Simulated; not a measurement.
# S4Na5GdAu2, PBE: a self-consistent calculation at fixed positions

Program: an electronic-structure code (development build), plane waves with its own PAW datasets. The cell is a crystal's, with a point defect. It was generated, and needn't be a real material.

## Input

Lengths are in Å, energies in eV and positions fractional. Keys for the starting density, mixing and convergence are left out.

```yaml
crystal:
  lattice:
    - [3.871945, 2.22586, 5.716917]
    - [-3.941317, 2.26001, 5.750973]
    - [-0.005111, -4.513556, 5.744908]
  atoms:
    - { symbol: S, position: [0.144265, 0.138315, 0.138446] }
    - { symbol: S, position: [0.362784, 0.368767, 0.357018] }
    - { symbol: S, position: [0.86667, 0.864679, 0.859623] }
    - { symbol: S, position: [0.638112, 0.637449, 0.640181] }
    - { symbol: Na, position: [0.969041, 0.533882, 0.247215] }
    - { symbol: Na, position: [0.252422, 0.976867, 0.518854] }
    - { symbol: Na, position: [0.527108, 0.247841, 0.970099] }
    - { symbol: Na, position: [0.031197, 0.472923, 0.742517] }
    - { symbol: Na, position: [0.745717, 0.032379, 0.478384] }
    - { symbol: Gd, position: [0.470071, 0.747309, 0.037302], spin: 7.0 }
    - { symbol: Au, position: [0.990966, 0.000119, 0.000769] }
    - { symbol: Au, position: [0.496501, 0.497424, 0.49854] }
kpoints:
  mp_grid: { grid: [3, 3, 3], shift: [0.0, 0.5, 0.0] }
magnetization:
  spin_polarized: true
scf:
  occupations: { method: fermi_dirac }
hamiltonian:
  pseudopotentials: { kind: paw }
  xc: pbe
basis:
  ecutwfc: 420
```

## Result

- Free energy: -46681.5253 eV per cell, -3890.1271 eV per atom (its zero depends on the PAW datasets)
- Energy extrapolated to zero smearing: -46681.3984 eV per cell
- Valence electrons: 125
- k-points at the start of the run: 14
- Spin: collinear
- Total spin moment of the cell: about 7.4 μB

Electrons near each atom are the smooth valence density's integral over a sphere (radii in Å: S 1.32, Na 1.40, Gd 1.40, Au 1.40). The spheres may overlap, only waves up to 11 Å⁻¹ are summed, and the values aren't ionic charges. The spin moments are the program's own, from other spheres that don't overlap.

| Atom | Electrons | Spin moment, μB |
|---|---|---|
| S 1 | 5.30 | 0.00 |
| S 2 | 5.38 | 0.00 |
| S 3 | 5.39 | 0.00 |
| S 4 | 5.31 | 0.00 |
| Na 5 | 8.25 | 0.01 |
| Na 6 | 8.25 | 0.01 |
| Na 7 | 8.27 | 0.01 |
| Na 8 | 8.25 | 0.01 |
| Na 9 | 8.24 | 0.01 |
| Gd 10 | 15.69 | 6.79 |
| Au 11 | 17.92 | 0.00 |
| Au 12 | 17.94 | 0.01 |

Long-wave Fourier components of the smooth valence density, as its integral over the cell times exp(-iG·r), in electrons:

| h k l | d, Å | Re | Im |
|---|---|---|---|
| 0 1 0 | 6.329 | -0.22 | 6.94 |
| 0 0 1 | 6.296 | 6.68 | -2.47 |
| 1 0 0 | 6.255 | -7.57 | -1.13 |
| 1 1 1 | 5.737 | -0.98 | -6.64 |
| 0 1 1 | 5.329 | 21.3 | 7.19 |
| 1 0 1 | 5.315 | 11.6 | 2.01 |
| 1 1 0 | 5.306 | 20.2 | -4.60 |
| 0 1 -1 | 3.917 | 22.5 | 5.49 |
| 1 -1 0 | 3.906 | 23.5 | 5.67 |
| 1 0 -1 | 3.887 | 20.3 | -1.88 |
| 1 2 1 | 3.644 | 27.1 | 2.42 |
| 1 1 2 | 3.635 | 21.9 | -2.37 |
| 2 1 1 | 3.612 | 22.4 | 7.61 |
| 1 -1 1 | 3.327 | 0.20 | 4.54 |

This state isn't known to be the ground state.
